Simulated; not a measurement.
# NCuSr3, a composed functional: a self-consistent calculation at fixed positions

Program: an electronic-structure code (development build), plane waves with its own PAW datasets. The cell is a known structure type with other elements put in, at an estimated volume. It was generated, and needn't be a real material.

## Input

Lengths are in Å, energies in eV and positions fractional. Keys for the starting density, mixing and convergence are left out.

```yaml
crystal:
  lattice:
    - [4.98141303, 0.0, 0.0]
    - [0.0, 4.98141303, 0.0]
    - [0.0, 0.0, 4.98141303]
  atoms:
    - { symbol: "N", position: [0.0, 0.0, 0.0] }
    - { symbol: Cu, position: [0.5, 0.5, 0.5], spin: 1.0 }
    - { symbol: Sr, position: [0.0, 0.5, 0.5] }
    - { symbol: Sr, position: [0.5, 0.0, 0.5] }
    - { symbol: Sr, position: [0.5, 0.5, 0.0] }
kpoints:
  mp_grid: { grid: [2, 2, 2], shift: [0, 0, 0] }
magnetization:
  spin_polarized: true
scf:
  occupations: { method: fermi_dirac }
hamiltonian:
  pseudopotentials: { kind: paw }
  xc:
    exchange: hjs_pbesol
    correlation: pbesol
    exx: { coeff: 0.257, omega: 0.207 }
basis:
  ecutwfc: 420
```

## Result

The hybrid ran on the mesh above. Its free energy and density were then corrected to a 4×4×4 mesh, by adding the change that a PBEsol run showed between the two meshes.

- Free energy: -17501.0814 eV per cell, -3500.2163 eV per atom (its zero depends on the PAW datasets)
- Valence electrons: 54
- k-points at the start of the run: 4
- Spin: collinear
- Total spin moment of the cell: about 1.2 μB

Electrons near each atom are the smooth valence density's integral over a sphere (radii in Å: N 1.02, Cu 1.40, Sr 1.40). The spheres may overlap, only waves up to 11 Å⁻¹ are summed, and the values aren't ionic charges. The spin moments are the program's own, from other spheres that don't overlap.

| Atom | Electrons | Spin moment, μB |
|---|---|---|
| N 1 | 4.29 | 0.28 |
| Cu 2 | 19.31 | 0.12 |
| Sr 3 | 8.24 | 0.06 |
| Sr 4 | 8.24 | 0.06 |
| Sr 5 | 8.24 | 0.06 |

Long-wave Fourier components of the smooth valence density, as its integral over the cell times exp(-iG·r), in electrons:

| h k l | d, Å | Re | Im |
|---|---|---|---|
| 0 0 1 | 4.981 | -19.8 | 0.00 |
| 0 1 0 | 4.981 | -19.8 | 0.00 |
| 1 0 0 | 4.981 | -19.8 | 0.00 |
| 0 1 1 | 3.522 | 14.3 | 0.00 |
| 0 1 -1 | 3.522 | 14.3 | 0.00 |
| 1 0 1 | 3.522 | 14.3 | 0.00 |
| 1 0 -1 | 3.522 | 14.3 | 0.00 |
| 1 1 0 | 3.522 | 14.3 | 0.00 |
| 1 -1 0 | 3.522 | 14.3 | 0.00 |
| 1 1 1 | 2.876 | 2.04 | 0.00 |
| 1 1 -1 | 2.876 | 2.04 | 0.00 |
| 1 -1 1 | 2.876 | 2.04 | 0.00 |
| 1 -1 -1 | 2.876 | 2.04 | 0.00 |
| 0 0 2 | 2.491 | 26.6 | 0.00 |

This state isn't known to be the ground state.
